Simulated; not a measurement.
# Lu4Ru4B8, PBE: a self-consistent calculation at fixed positions

Program: an electronic-structure code (development build), plane waves with its own PAW datasets. The cell is strained, with displaced atoms. It was generated, and needn't be a real material.

## Input

Lengths are in Å, energies in eV and positions fractional. Keys for the starting density, mixing and convergence are left out.

```yaml
crystal:
  lattice:
    - [5.840325, 0.006834, -0.007644]
    - [0.006152, 5.39503, -0.041587]
    - [-0.008269, -0.049977, 6.342252]
  atoms:
    - { symbol: Lu, position: [0.015587, 0.249625, 0.168709] }
    - { symbol: Lu, position: [0.491436, 0.75206, 0.664672] }
    - { symbol: Lu, position: [0.504823, 0.255665, 0.328553] }
    - { symbol: Lu, position: [0.993729, 0.740363, 0.825527] }
    - { symbol: Ru, position: [0.180031, 0.25117, 0.691434] }
    - { symbol: Ru, position: [0.313262, 0.740931, 0.175232] }
    - { symbol: Ru, position: [0.686717, 0.256622, 0.821716] }
    - { symbol: Ru, position: [0.813476, 0.75207, 0.318854] }
    - { symbol: B, position: [0.349991, 0.094192, 0.964336] }
    - { symbol: B, position: [0.136124, 0.923403, 0.469034] }
    - { symbol: B, position: [0.859959, 0.427599, 0.537837] }
    - { symbol: B, position: [0.644146, 0.586939, 0.031514] }
    - { symbol: B, position: [0.637401, 0.915595, 0.039471] }
    - { symbol: B, position: [0.854968, 0.091485, 0.540679] }
    - { symbol: B, position: [0.134174, 0.593838, 0.466598] }
    - { symbol: B, position: [0.366693, 0.411995, 0.971785] }
kpoints:
  mp_grid: { grid: [3, 4, 3], shift: [0.5, 0.5, 0.5] }
magnetization:
  spin_polarized: false
scf:
  occupations: { method: fermi_dirac }
  lower_state_search: "off"
hamiltonian:
  pseudopotentials: { kind: paw }
  xc: pbe
basis:
  ecutwfc: 420
```

## Result

- Free energy: -83701.5620 eV per cell, -5231.3476 eV per atom (its zero depends on the PAW datasets)
- Energy extrapolated to zero smearing: -83701.4162 eV per cell
- Valence electrons: 188
- k-points at the start of the run: 18
- Spin: not polarised

Electrons near each atom are the smooth valence density's integral over a sphere (radii in Å: Lu 1.40, Ru 1.40, B 1.15). The spheres may overlap, only waves up to 11 Å⁻¹ are summed, and the values aren't ionic charges.

| Atom | Electrons |
|---|---|
| Lu 1 | 23.07 |
| Lu 2 | 23.05 |
| Lu 3 | 23.05 |
| Lu 4 | 23.10 |
| Ru 5 | 15.40 |
| Ru 6 | 15.36 |
| Ru 7 | 15.38 |
| Ru 8 | 15.39 |
| B 9 | 3.12 |
| B 10 | 3.06 |
| B 11 | 3.07 |
| B 12 | 3.12 |
| B 13 | 3.03 |
| B 14 | 3.05 |
| B 15 | 3.09 |
| B 16 | 3.22 |

Long-wave Fourier components of the smooth valence density, as its integral over the cell times exp(-iG·r), in electrons:

| h k l | d, Å | Re | Im |
|---|---|---|---|
| 0 0 1 | 6.342 | 0.71 | 0.51 |
| 1 0 0 | 5.840 | 0.60 | -1.47 |
| 0 1 0 | 5.394 | -3.08 | -0.09 |
| 1 0 -1 | 4.302 | 21.5 | -2.95 |
| 1 0 1 | 4.290 | 20.2 | 0.13 |
| 0 1 -1 | 4.141 | 23.6 | -1.83 |
| 0 1 1 | 4.078 | -25.4 | -2.50 |
| 1 1 0 | 3.967 | -1.27 | -0.15 |
| 1 -1 0 | 3.958 | 0.88 | 0.24 |
| 1 1 -1 | 3.384 | 7.48 | 0.46 |
| 1 -1 1 | 3.373 | -8.73 | -3.11 |
| 1 1 1 | 3.344 | 10.1 | -0.63 |
| 1 -1 -1 | 3.343 | -10.3 | 3.39 |
| 0 0 2 | 3.171 | -53.3 | -1.19 |

This state isn't known to be the ground state.
